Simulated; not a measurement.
# Ta3Sn6, PBEsol: a self-consistent calculation at fixed positions

Program: an electronic-structure code (development build), plane waves with its own PAW datasets. The cell is a known structure type with other elements put in, at an estimated volume. It was generated, and needn't be a real material.

## Input

Lengths are in Å, energies in eV and positions fractional. Keys for the starting density, mixing and convergence are left out.

```yaml
crystal:
  lattice:
    - [2.705439, 4.685954, 0.0]
    - [-2.705439, 4.685954, 0.0]
    - [0.0, 0.0, 8.348774]
  atoms:
    - { symbol: Ta, position: [0.5, 0.5, 0.5] }
    - { symbol: Ta, position: [0.5, 0.0, 0.83333] }
    - { symbol: Ta, position: [0.0, 0.5, 0.16667] }
    - { symbol: Sn, position: [0.167, 0.167, 0.5] }
    - { symbol: Sn, position: [0.833, 0.334, 0.83333] }
    - { symbol: Sn, position: [0.666, 0.167, 0.16667] }
    - { symbol: Sn, position: [0.833, 0.833, 0.5] }
    - { symbol: Sn, position: [0.167, 0.666, 0.83333] }
    - { symbol: Sn, position: [0.334, 0.833, 0.16667] }
kpoints:
  mp_grid: { grid: [4, 4, 2], shift: [0.0, 0.0, 0.5] }
magnetization:
  spin_polarized: false
scf:
  occupations: { method: fermi_dirac }
  lower_state_search: "off"
hamiltonian:
  pseudopotentials: { kind: paw }
  xc: pbesol
basis:
  ecutwfc: 420
```

## Result

- Free energy: -65116.0119 eV per cell, -7235.1124 eV per atom (its zero depends on the PAW datasets)
- Energy extrapolated to zero smearing: -65115.9253 eV per cell
- Valence electrons: 123
- k-points at the start of the run: 4
- Spin: not polarised

Electrons near each atom are the smooth valence density's integral over a sphere (radii in Å: Ta 1.40, Sn 1.40). The spheres may overlap, only waves up to 11 Å⁻¹ are summed, and the values aren't ionic charges.

| Atom | Electrons |
|---|---|
| Ta 1 | 10.87 |
| Ta 2 | 10.87 |
| Ta 3 | 10.87 |
| Sn 4 | 12.26 |
| Sn 5 | 12.26 |
| Sn 6 | 12.26 |
| Sn 7 | 12.26 |
| Sn 8 | 12.26 |
| Sn 9 | 12.26 |

Long-wave Fourier components of the smooth valence density, as the integral over the cell of the density times exp(-iG·r), in electrons:

| h k l | d, Å | Re | Im |
|---|---|---|---|
| 0 1 0 | 4.686 | 1.20 | 0.00 |
| 1 0 0 | 4.686 | 1.20 | 0.00 |
| 1 1 0 | 4.686 | 1.20 | 0.00 |
| 0 1 1 | 4.086 | -1.45 | -2.51 |
| 0 1 -1 | 4.086 | -1.45 | 2.51 |
| 1 0 1 | 4.086 | -1.45 | 2.51 |
| 1 0 -1 | 4.086 | -1.45 | -2.51 |
| 1 1 1 | 4.086 | 2.90 | 0.00 |
| 1 1 -1 | 4.086 | 2.90 | 0.00 |
| 0 1 2 | 3.117 | 1.64 | -2.84 |
| 0 1 -2 | 3.117 | 1.64 | 2.84 |
| 1 0 2 | 3.117 | 1.64 | 2.84 |
| 1 0 -2 | 3.117 | 1.64 | -2.84 |
| 1 1 2 | 3.117 | -3.28 | 0.00 |

This state isn't known to be the ground state.
